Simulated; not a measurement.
# Os5Sm2B4, PBE +U: a self-consistent calculation at fixed positions

Program: an electronic-structure code (development build), plane waves with its own PAW datasets. The cell is a known structure type with other elements put in, at an estimated volume. It was generated, and needn't be a real material.

## Input

Lengths are in Å, energies in eV and positions fractional. Keys for the starting density, mixing and convergence are left out.

```yaml
crystal:
  lattice:
    - [0.0, 5.490074, 0.0]
    - [4.98817, -2.745037, 0.0]
    - [1.194191, 2.745037, -5.725732]
  atoms:
    - { symbol: Os, position: [0.466, 0.294, 0.862] }
    - { symbol: Os, position: [0.034, 0.706, 0.138] }
    - { symbol: Os, position: [0.534, 0.706, 0.138] }
    - { symbol: Os, position: [0.966, 0.294, 0.862] }
    - { symbol: Sm, position: [0.0833, 0.8315, 0.6649] }
    - { symbol: Sm, position: [0.9167, 0.1685, 0.3351] }
    - { symbol: B, position: [0.381, 0.603, 0.841] }
    - { symbol: B, position: [0.619, 0.397, 0.159] }
    - { symbol: B, position: [0.459, 0.057, 0.139] }
    - { symbol: B, position: [0.541, 0.943, 0.861] }
    - { symbol: Os, position: [0.5, 0.5, 0.5] }
kpoints:
  mp_grid: { grid: [4, 4, 3], shift: [0.5, 0.5, 0.0] }
magnetization:
  spin_polarized: false
scf:
  occupations: { method: fermi_dirac, width: 0.0414 }
hamiltonian:
  pseudopotentials: { kind: paw }
  xc: pbe
  hubbard:
    projectors: all-electron-ortho-atomic
    sites: [{ species: Sm, l: f, u_eff: 5.34 }]
basis:
  ecutwfc: 420
```

## Result

- Free energy: -74022.8199 eV per cell, -6729.3473 eV per atom (its zero depends on the PAW datasets)
- Energy extrapolated to zero smearing: -74022.7980 eV per cell
- Valence electrons: 124
- k-points at the start of the run: 24
- Spin: not polarised

Electrons near each atom are the smooth valence density's integral over a sphere (radii in Å: Os 1.40, Sm 1.40, B 1.15). The spheres may overlap, only waves up to 11 Å⁻¹ are summed, and the values aren't ionic charges.

| Atom | Electrons |
|---|---|
| Os 1 | 15.23 |
| Os 2 | 15.23 |
| Os 3 | 15.23 |
| Os 4 | 15.23 |
| Sm 5 | 13.85 |
| Sm 6 | 13.85 |
| B 7 | 3.56 |
| B 8 | 3.56 |
| B 9 | 3.32 |
| B 10 | 3.32 |
| Os 11 | 15.17 |

Eigenvalues of the Hubbard occupation matrices (for one spin):

- Sm 5 4f: 0.00 0.00 0.00 0.01 0.87 0.95 0.96
- Sm 6 4f: 0.00 0.00 0.00 0.01 0.87 0.95 0.96

Long-wave Fourier components of the smooth valence density, as its integral over the cell times exp(-iG·r), in electrons:

| h k l | d, Å | Re | Im |
|---|---|---|---|
| 0 0 1 | 5.726 | 13.8 | 0.00 |
| 0 1 0 | 4.883 | -14.1 | 0.00 |
| 1 0 1 | 4.582 | 9.38 | 0.00 |
| 1 -1 0 | 4.582 | 9.38 | 0.00 |
| 1 -1 1 | 4.266 | 1.10 | 0.00 |
| 1 0 0 | 4.266 | 1.10 | 0.00 |
| 0 1 1 | 4.158 | 13.0 | 0.00 |
| 0 1 -1 | 3.389 | -13.9 | 0.00 |
| 1 0 2 | 3.141 | -22.5 | 0.00 |
| 1 -1 -1 | 3.141 | -22.5 | 0.00 |
| 0 0 2 | 2.863 | -6.68 | 0.00 |
| 1 -1 2 | 2.849 | -9.29 | 0.00 |
| 1 0 -1 | 2.849 | -9.29 | 0.00 |
| 1 1 1 | 2.837 | -23.2 | 0.00 |

This state isn't known to be the ground state.
